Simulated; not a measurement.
# Bi4Y4Se4, r2SCAN: a self-consistent calculation at fixed positions

Program: an electronic-structure code (development build), plane waves with its own PAW datasets. The cell is disordered. It was generated, and needn't be a real material.

## Input

Lengths are in Å, energies in eV and positions fractional. Keys for the starting density, mixing and convergence are left out.

```yaml
crystal:
  lattice:
    - [6.969078, -0.158132, 0.012855]
    - [0.001951, 7.190991, 1.727235]
    - [-0.298092, -0.413877, 6.35375]
  atoms:
    - { symbol: Bi, position: [0.254045, 0.077699, 0.471613] }
    - { symbol: Bi, position: [0.665126, 0.967636, 0.277712] }
    - { symbol: Bi, position: [0.022156, 0.304105, 0.700327] }
    - { symbol: Bi, position: [0.260934, 0.445059, 0.025573] }
    - { symbol: "Y", position: [0.275394, 0.00818, 0.991488] }
    - { symbol: "Y", position: [0.606077, 0.715662, 0.856385] }
    - { symbol: "Y", position: [0.871484, 0.584339, 0.308019] }
    - { symbol: "Y", position: [0.347565, 0.656165, 0.413066] }
    - { symbol: Se, position: [0.943223, 0.861751, 0.600436] }
    - { symbol: Se, position: [0.958917, 0.219527, 0.178361] }
    - { symbol: Se, position: [0.574243, 0.334117, 0.724282] }
    - { symbol: Se, position: [0.546443, 0.311374, 0.321852] }
kpoints:
  mp_grid: { grid: [3, 3, 3], shift: [0.5, 0.5, 0.0] }
magnetization:
  spin_polarized: false
scf:
  occupations: { method: fermi_dirac }
  lower_state_search: "off"
hamiltonian:
  pseudopotentials: { kind: paw }
  xc: r2scan
basis:
  ecutwfc: 500
```

## Result

- Free energy: -86997.6292 eV per cell, -7249.8024 eV per atom (its zero depends on the PAW datasets)
- Energy extrapolated to zero smearing: -86997.4765 eV per cell
- Valence electrons: 168
- k-points at the start of the run: 14
- Spin: not polarised

Electrons near each atom are the smooth valence density's integral over a sphere (radii in Å: Bi 1.40, Y 1.40, Se 1.40). The spheres may overlap, only waves up to 11 Å⁻¹ are summed, and the values aren't ionic charges.

| Atom | Electrons |
|---|---|
| Bi 1 | 12.97 |
| Bi 2 | 12.99 |
| Bi 3 | 12.95 |
| Bi 4 | 13.00 |
| Y 5 | 8.84 |
| Y 6 | 8.80 |
| Y 7 | 8.85 |
| Y 8 | 8.86 |
| Se 9 | 15.10 |
| Se 10 | 15.15 |
| Se 11 | 14.98 |
| Se 12 | 15.20 |

Long-wave Fourier components of the smooth valence density, as its integral over the cell times exp(-iG·r), in electrons:

| h k l | d, Å | Re | Im |
|---|---|---|---|
| 0 1 0 | 7.288 | 1.18 | -29.0 |
| 1 0 0 | 6.964 | -1.79 | -1.16 |
| 0 0 1 | 6.277 | -16.5 | -13.4 |
| 0 1 1 | 5.211 | -16.9 | -11.8 |
| 1 -1 0 | 5.071 | 17.5 | -0.76 |
| 1 1 0 | 4.999 | 3.95 | 0.73 |
| 1 0 -1 | 4.759 | -6.74 | -11.9 |
| 1 0 1 | 4.571 | 0.67 | -3.03 |
| 0 1 -1 | 4.402 | -4.84 | 1.09 |
| 1 -1 -1 | 4.263 | -14.3 | 10.8 |
| 1 1 1 | 4.087 | -4.07 | -5.05 |
| 1 1 -1 | 3.755 | -11.3 | -14.3 |
| 1 -1 1 | 3.688 | 6.10 | 36.5 |
| 0 2 0 | 3.644 | -13.0 | 19.9 |

This state isn't known to be the ground state.
